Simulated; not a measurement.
# LiMn, PBE: a self-consistent calculation at fixed positions

Program: an electronic-structure code (development build), plane waves with its own PAW datasets. The cell is a known structure type with other elements put in, at an estimated volume. It was generated, and needn't be a real material.

## Input

Lengths are in Å, energies in eV and positions fractional. Keys for the starting density, mixing and convergence are left out.

```yaml
crystal:
  lattice:
    - [0.0, 2.292556, 2.292556]
    - [2.292556, 0.0, 2.292556]
    - [2.292556, 2.292556, 0.0]
  atoms:
    - { symbol: Li, position: [0.0, 0.0, 0.0] }
    - { symbol: Mn, position: [0.5, 0.5, 0.5] }
kpoints:
  mp_grid: { grid: [7, 7, 7], shift: [0.0, 0.0, 0.0] }
magnetization:
  spin_polarized: false
scf:
  occupations: { method: fermi_dirac }
  lower_state_search: "off"
hamiltonian:
  pseudopotentials: { kind: paw }
  xc: pbe
basis:
  ecutwfc: 420
```

## Result

- Free energy: -4100.6649 eV per cell, -2050.3324 eV per atom (its zero depends on the PAW datasets)
- Energy extrapolated to zero smearing: -4100.6141 eV per cell
- Valence electrons: 18
- k-points at the start of the run: 20
- Spin: not polarised

Electrons near each atom are the smooth valence density's integral over a sphere (radii in Å: Li 1.40, Mn 1.40). The spheres may overlap, only waves up to 11 Å⁻¹ are summed, and the values aren't ionic charges.

| Atom | Electrons |
|---|---|
| Li 1 | 3.75 |
| Mn 2 | 14.22 |

Long-wave Fourier components of the smooth valence density, as its integral over the cell times exp(-iG·r), in electrons:

| h k l | d, Å | Re | Im |
|---|---|---|---|
| 0 0 1 | 2.647 | -7.76 | 0.00 |
| 0 1 0 | 2.647 | -7.76 | 0.00 |
| 1 0 0 | 2.647 | -7.76 | 0.00 |
| 1 1 1 | 2.647 | -7.76 | 0.00 |
| 0 1 1 | 2.293 | 10.1 | 0.00 |
| 1 0 1 | 2.293 | 10.1 | 0.00 |
| 1 1 0 | 2.293 | 10.1 | 0.00 |
| 0 1 -1 | 1.621 | 7.18 | 0.00 |
| 1 0 -1 | 1.621 | 7.18 | 0.00 |
| 1 1 2 | 1.621 | 7.18 | 0.00 |
| 1 2 1 | 1.621 | 7.18 | 0.00 |
| 1 -1 0 | 1.621 | 7.18 | 0.00 |
| 2 1 1 | 1.621 | 7.18 | 0.00 |
| 0 1 2 | 1.383 | -3.46 | 0.00 |

This state isn't known to be the ground state.
